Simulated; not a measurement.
# F6FeNb, PBE +U: a self-consistent calculation at fixed positions

Program: an electronic-structure code (development build), plane waves with its own PAW datasets. The cell is strained, with displaced atoms. It was generated, and needn't be a real material.

## Input

Lengths are in Å, energies in eV and positions fractional. Keys for the starting density, mixing and convergence are left out.

```yaml
crystal:
  lattice:
    - [5.434895, -0.03086, -0.013066]
    - [-2.744173, 4.731361, 0.020709]
    - [-2.737663, 1.601574, 4.713221]
  atoms:
    - { symbol: F, position: [0.370486, 0.273203, 0.244466] }
    - { symbol: F, position: [0.762859, 0.798313, 0.308433] }
    - { symbol: F, position: [0.211208, 0.691577, 0.250834] }
    - { symbol: F, position: [0.670931, 0.752482, 0.737679] }
    - { symbol: F, position: [0.258704, 0.157351, 0.76371] }
    - { symbol: F, position: [0.833252, 0.331487, 0.778448] }
    - { symbol: Fe, position: [0.031486, 0.984127, 0.021023], spin: 4.0 }
    - { symbol: Nb, position: [0.479387, 0.499858, 0.479016], spin: -1.0 }
kpoints:
  mp_grid: { grid: [4, 4, 4], shift: [0.5, 0.5, 0.0] }
magnetization:
  spin_polarized: true
scf:
  occupations: { method: gaussian, width: 0.0116 }
hamiltonian:
  pseudopotentials: { kind: paw }
  xc: pbe
  hubbard:
    projectors: all-electron-ortho-atomic
    sites:
      - { species: Fe, l: d, u_eff: 6.27 }
      - { species: F, l: p, u_eff: 0.0 }
    v: [{ species: [Fe, F], l: [d, p], v: 1.07, r_cut: 2.252 }]
basis:
  ecutwfc: 420
```

## Result

- Free energy: -13885.0488 eV per cell, -1735.6311 eV per atom (its zero depends on the PAW datasets)
- Energy extrapolated to zero smearing: -13885.0488 eV per cell
- Valence electrons: 71
- k-points at the start of the run: 32
- Spin: collinear
- Total spin moment of the cell: about 3.0 μB

Electrons near each atom are the smooth valence density's integral over a sphere (radii in Å: F 0.96, Fe 1.40, Nb 1.40). The spheres may overlap, only waves up to 11 Å⁻¹ are summed, and the values aren't ionic charges. The spin moments are the program's own, from other spheres that don't overlap.

| Atom | Electrons | Spin moment, μB |
|---|---|---|
| F 1 | 6.77 | 0.00 |
| F 2 | 6.79 | 0.00 |
| F 3 | 6.86 | 0.01 |
| F 4 | 6.73 | 0.01 |
| F 5 | 6.76 | 0.02 |
| F 6 | 6.70 | 0.01 |
| Fe 7 | 15.48 | 3.30 |
| Nb 8 | 12.20 | -0.38 |

Long-wave Fourier components of the smooth valence density, as its integral over the cell times exp(-iG·r), in electrons:

| h k l | d, Å | Re | Im |
|---|---|---|---|
| 0 0 1 | 4.702 | 3.15 | -2.48 |
| 1 -1 -1 | 4.496 | 1.82 | -2.98 |
| 0 1 0 | 4.464 | 3.21 | 2.42 |
| 1 0 0 | 4.445 | 1.48 | -3.35 |
| 0 1 1 | 3.931 | 29.2 | -1.68 |
| 1 -1 0 | 3.917 | 29.3 | -4.59 |
| 1 0 -1 | 3.905 | 30.4 | -5.22 |
| 1 -1 -2 | 2.837 | 10.5 | -0.49 |
| 1 0 1 | 2.816 | 8.76 | -2.15 |
| 0 1 -1 | 2.816 | 7.98 | -3.63 |
| 1 -2 -1 | 2.735 | 3.92 | -4.14 |
| 2 -1 -1 | 2.717 | 1.00 | -2.39 |
| 1 1 0 | 2.708 | 6.31 | -0.79 |
| 0 1 2 | 2.427 | 5.33 | -2.45 |

This state isn't known to be the ground state.
